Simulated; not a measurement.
# F2, PBE: a self-consistent calculation at fixed positions

Program: an electronic-structure code (development build), plane waves with its own PAW datasets. The system is an isolated atom, molecule or cluster in a periodic box.

## Input

Lengths are in Å, energies in eV and positions fractional. Keys for the starting density, mixing and convergence are left out.

```yaml
crystal:
  lattice:
    - [9.54666, 0.0, 0.0]
    - [0.0, 6.182517, 0.0]
    - [0.0, 0.0, 7.030857]
  atoms:
    - { symbol: F, position: [0.91914, 0.150745, 0.932445] }
    - { symbol: F, position: [0.935063, 0.047826, 0.043781] }
kpoints:
  mp_grid: { grid: [1, 1, 1], shift: [0.0, 0.0, 0.0] }
magnetization:
  spin_polarized: false
scf:
  occupations: { method: fermi_dirac }
  lower_state_search: "off"
hamiltonian:
  pseudopotentials: { kind: paw }
  xc: pbe
basis:
  ecutwfc: 420
```

## Result

- Free energy: -1604.6302 eV per cell, -802.3151 eV per atom (its zero depends on the PAW datasets)
- Energy extrapolated to zero smearing: -1604.6302 eV per cell
- Valence electrons: 14
- k-points at the start of the run: 1
- Spin: not polarised

Electrons near each atom are the smooth valence density's integral over a sphere (radii in Å: F 0.96). The spheres may overlap, only waves up to 11 Å⁻¹ are summed, and the values aren't ionic charges.

| Atom | Electrons |
|---|---|
| F 1 | 8.16 |
| F 2 | 8.16 |

Long-wave Fourier components of the smooth valence density, as its integral over the cell times exp(-iG·r), in electrons:

| h k l | d, Å | Re | Im |
|---|---|---|---|
| 1 0 0 | 9.547 | 12.2 | 6.00 |
| 0 0 1 | 7.031 | 12.4 | 0.93 |
| 0 1 0 | 6.183 | 10.0 | -7.21 |
| 1 0 1 | 5.661 | 10.2 | 6.01 |
| 1 0 -1 | 5.661 | 11.4 | 4.60 |
| 1 1 0 | 5.189 | 12.0 | -2.01 |
| 1 -1 0 | 5.189 | 5.53 | 10.4 |
| 2 0 0 | 4.773 | 7.55 | 9.83 |
| 0 1 1 | 4.643 | 10.6 | -6.46 |
| 0 1 -1 | 4.643 | 7.32 | -6.15 |
| 1 1 1 | 4.175 | 12.0 | -1.09 |
| 1 1 -1 | 4.175 | 9.42 | -2.31 |
| 1 -1 1 | 4.175 | 3.58 | 8.15 |
| 1 -1 -1 | 4.175 | 6.43 | 10.2 |

This state isn't known to be the ground state.
